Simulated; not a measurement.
# O7Be4Te, r2SCAN: a self-consistent calculation at fixed positions

Program: an electronic-structure code (development build), plane waves with its own PAW datasets. The cell matches entry 2106455 of the Crystallography Open Database, at 0.977 times its volume per atom.

## Input

Lengths are in Å, energies in eV and positions fractional. Keys for the starting density, mixing and convergence are left out.

```yaml
crystal:
  lattice:
    - [0.0, 3.759287, 3.759287]
    - [3.759287, 0.0, 3.759287]
    - [3.759287, 3.759287, 0.0]
  atoms:
    - { symbol: O, position: [0.75, 0.75, 0.75] }
    - { symbol: O, position: [0.7468, 0.2532, 0.2532] }
    - { symbol: O, position: [0.7468, 0.2532, 0.7468] }
    - { symbol: O, position: [0.2532, 0.7468, 0.7468] }
    - { symbol: O, position: [0.2532, 0.7468, 0.2532] }
    - { symbol: O, position: [0.7468, 0.7468, 0.2532] }
    - { symbol: O, position: [0.2532, 0.2532, 0.7468] }
    - { symbol: Be, position: [0.627, 0.627, 0.627] }
    - { symbol: Be, position: [0.119, 0.627, 0.627] }
    - { symbol: Be, position: [0.627, 0.627, 0.119] }
    - { symbol: Be, position: [0.627, 0.119, 0.627] }
    - { symbol: Te, position: [0.0, 0.0, 0.0] }
kpoints:
  mp_grid: { grid: [4, 4, 4], shift: [0.0, 0.0, 0.0] }
magnetization:
  spin_polarized: false
scf:
  occupations: { method: methfessel_paxton, width: 0.0104 }
  lower_state_search: "off"
hamiltonian:
  pseudopotentials: { kind: paw }
  xc: r2scan
basis:
  ecutwfc: 500
```

## Result

- Free energy: -11358.3037 eV per cell, -946.5253 eV per atom (its zero depends on the PAW datasets)
- Energy extrapolated to zero smearing: -11358.3037 eV per cell
- Valence electrons: 66
- k-points at the start of the run: 8
- Spin: not polarised

Electrons near each atom are the smooth valence density's integral over a sphere (radii in Å: O 0.95, Be 1.31, Te 1.40). The spheres may overlap, only waves up to 11 Å⁻¹ are summed, and the values aren't ionic charges.

| Atom | Electrons |
|---|---|
| O 1 | 6.03 |
| O 2 | 5.95 |
| O 3 | 5.95 |
| O 4 | 5.95 |
| O 5 | 5.95 |
| O 6 | 5.95 |
| O 7 | 5.95 |
| Be 8 | 4.75 |
| Be 9 | 4.75 |
| Be 10 | 4.75 |
| Be 11 | 4.75 |
| Te 12 | 15.46 |

Long-wave Fourier components of the smooth valence density, as the integral over the cell of the density times exp(-iG·r), in electrons:

| h k l | d, Å | Re | Im |
|---|---|---|---|
| 0 1 0 | 4.341 | 9.63 | 6.69 |
| 1 0 0 | 4.341 | 9.63 | 6.69 |
| 1 1 1 | 4.341 | 9.63 | -6.69 |
| 0 0 1 | 4.341 | 9.63 | 6.69 |
| 1 1 0 | 3.759 | 15.5 | 0.00 |
| 0 1 1 | 3.759 | 15.5 | 0.00 |
| 1 0 1 | 3.759 | 15.5 | 0.00 |
| 1 2 1 | 2.658 | 3.97 | 0.00 |
| 1 -1 0 | 2.658 | 3.97 | 0.00 |
| 2 1 1 | 2.658 | 3.97 | 0.00 |
| 0 1 -1 | 2.658 | 3.97 | 0.00 |
| 1 0 -1 | 2.658 | 3.97 | 0.00 |
| 1 1 2 | 2.658 | 3.97 | 0.00 |
| 1 2 0 | 2.267 | 7.54 | -3.43 |

This state isn't known to be the ground state.
